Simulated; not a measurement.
# Nd2Co2AlCNb2P2S2, PBE: a self-consistent calculation at fixed positions

Program: an electronic-structure code (development build), plane waves with its own PAW datasets. The cell is a stack of two films. It was generated, and needn't be a real material.

## Input

Lengths are in Å, energies in eV and positions fractional. Keys for the starting density, mixing and convergence are left out.

```yaml
crystal:
  lattice:
    - [6.431851, -0.040577, 0.076875]
    - [1.257257, -3.668349, -0.037974]
    - [0.125175, 0.148083, 10.246094]
  atoms:
    - { symbol: Nd, position: [0.604889, 0.226475, 0.28645] }
    - { symbol: Nd, position: [0.145229, 0.955841, 0.100523] }
    - { symbol: Co, position: [0.076721, 0.491686, 0.342544] }
    - { symbol: Co, position: [0.677468, 0.684206, 0.048002] }
    - { symbol: Al, position: [0.193353, 0.959242, 0.451107] }
    - { symbol: C, position: [0.882415, 0.609276, 0.19384] }
    - { symbol: Nb, position: [0.972007, 0.994707, 0.796133] }
    - { symbol: Nb, position: [0.559548, 0.165147, 0.693207] }
    - { symbol: P, position: [0.84047, 0.551729, 0.630436] }
    - { symbol: P, position: [0.67149, 0.592564, 0.859139] }
    - { symbol: S, position: [0.295336, 0.818617, 0.608452] }
    - { symbol: S, position: [0.268313, 0.306169, 0.867948] }
kpoints:
  mp_grid: { grid: [3, 5, 2], shift: [0.0, 0.0, 0.5] }
magnetization:
  spin_polarized: false
scf:
  occupations: { method: fermi_dirac }
  lower_state_search: "off"
hamiltonian:
  pseudopotentials: { kind: paw }
  xc: pbe
basis:
  ecutwfc: 420
```

## Result

- Free energy: -38120.0270 eV per cell, -3176.6689 eV per atom (its zero depends on the PAW datasets)
- Energy extrapolated to zero smearing: -38119.3105 eV per cell
- Valence electrons: 117
- k-points at the start of the run: 15
- Spin: not polarised

Electrons near each atom are the smooth valence density's integral over a sphere (radii in Å: Nd 1.40, Co 1.39, Al 1.40, C 1.06, Nb 1.40, P 1.39, S 1.32). The spheres may overlap, only waves up to 11 Å⁻¹ are summed, and the values aren't ionic charges.

| Atom | Electrons |
|---|---|
| Nd 1 | 11.45 |
| Nd 2 | 11.47 |
| Co 3 | 16.75 |
| Co 4 | 16.93 |
| Al 5 | 3.05 |
| C 6 | 3.63 |
| Nb 7 | 11.26 |
| Nb 8 | 11.38 |
| P 9 | 4.53 |
| P 10 | 5.10 |
| S 11 | 5.73 |
| S 12 | 5.36 |

Long-wave Fourier components of the smooth valence density, as its integral over the cell times exp(-iG·r), in electrons:

| h k l | d, Å | Re | Im |
|---|---|---|---|
| 0 0 1 | 10.241 | 11.5 | -5.69 |
| 1 0 0 | 6.069 | 7.29 | 8.29 |
| 1 0 1 | 5.297 | -4.84 | 2.79 |
| 1 0 -1 | 5.148 | 0.42 | 18.8 |
| 0 0 2 | 5.120 | -17.4 | -2.21 |
| 1 0 2 | 3.977 | 3.04 | 12.5 |
| 1 0 -2 | 3.853 | -12.7 | -14.3 |
| 1 1 0 | 3.725 | -9.14 | 1.46 |
| 0 1 0 | 3.659 | -3.47 | 3.39 |
| 1 1 -1 | 3.512 | 1.59 | -29.7 |
| 1 1 1 | 3.490 | 0.55 | -5.59 |
| 0 1 -1 | 3.478 | 2.17 | -2.96 |
| 0 1 1 | 3.414 | 9.22 | 31.3 |
| 0 0 3 | 3.413 | 20.7 | -14.7 |

This state isn't known to be the ground state.
